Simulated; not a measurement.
# Ge2H8, r2SCAN0: a self-consistent calculation at fixed positions

Program: an electronic-structure code (development build), plane waves with its own PAW datasets. The cell is a known structure type with other elements put in, then strained and with its atoms displaced. It was generated, and needn't be a real material.

## Input

Lengths are in Å, energies in eV and positions fractional. Keys for the starting density, mixing and convergence are left out.

```yaml
crystal:
  lattice:
    - [-0.018724, 4.306836, -0.024176]
    - [4.273424, -2.171688, -0.046692]
    - [-0.055399, 2.194653, -7.099575]
  atoms:
    - { symbol: Ge, position: [0.943011, 0.758171, 0.75644] }
    - { symbol: Ge, position: [0.096269, 0.257501, 0.255096] }
    - { symbol: H, position: [0.985857, 0.473491, 0.797105] }
    - { symbol: H, position: [0.30484, 0.035376, 0.683982] }
    - { symbol: H, position: [0.034655, 0.560898, 0.199384] }
    - { symbol: H, position: [0.684403, 0.971704, 0.2993] }
    - { symbol: H, position: [0.787184, 0.668782, 0.580871] }
    - { symbol: H, position: [0.687753, 0.854933, 0.923509] }
    - { symbol: H, position: [0.265829, 0.382076, 0.426648] }
    - { symbol: H, position: [0.309931, 0.152455, 0.068943] }
kpoints:
  mp_grid: { grid: [3, 3, 2], shift: [0, 0, 0] }
magnetization:
  spin_polarized: false
scf:
  occupations: { method: cold, width: 0.0117 }
hamiltonian:
  pseudopotentials: { kind: paw }
  xc: r2scan0
basis:
  ecutwfc: 500
```

## Result

The hybrid ran on the mesh above. Its free energy and density were then corrected to a 5×4×3 mesh, by adding the change that an r2SCAN run showed between the two meshes.

- Free energy: -8729.9375 eV per cell, -872.9938 eV per atom (its zero depends on the PAW datasets)
- Valence electrons: 36
- k-points at the start of the run: 10
- Spin: not polarised

Electrons near each atom are the smooth valence density's integral over a sphere (radii in Å: Ge 1.40, H 0.66). The spheres may overlap, only waves up to 11 Å⁻¹ are summed, and the values aren't ionic charges.

| Atom | Electrons |
|---|---|
| Ge 1 | 13.55 |
| Ge 2 | 13.27 |
| H 3 | 0.69 |
| H 4 | 0.71 |
| H 5 | 0.62 |
| H 6 | 0.64 |
| H 7 | 0.68 |
| H 8 | 0.67 |
| H 9 | 0.66 |
| H 10 | 0.66 |

Long-wave Fourier components of the smooth valence density, as the integral over the cell of the density times exp(-iG·r), in electrons:

| h k l | d, Å | Re | Im |
|---|---|---|---|
| 0 0 1 | 7.087 | 0.03 | 0.05 |
| 0 1 0 | 4.264 | 0.03 | 0.31 |
| 1 -1 1 | 3.729 | 19.5 | -1.85 |
| 1 -1 0 | 3.716 | 10.1 | -0.82 |
| 1 0 1 | 3.711 | -9.86 | 1.78 |
| 1 0 0 | 3.686 | 19.3 | -2.41 |
| 0 1 1 | 3.666 | -21.1 | 1.76 |
| 0 1 -1 | 3.642 | 22.4 | -0.42 |
| 0 0 2 | 3.543 | -21.6 | 1.32 |
| 1 -1 2 | 2.998 | -9.08 | 1.22 |
| 1 0 2 | 2.996 | -18.7 | 3.00 |
| 1 -1 -1 | 2.978 | -18.6 | 0.63 |
| 1 0 -1 | 2.956 | 9.12 | -0.90 |
| 0 1 2 | 2.735 | -0.07 | -0.30 |

This state isn't known to be the ground state.
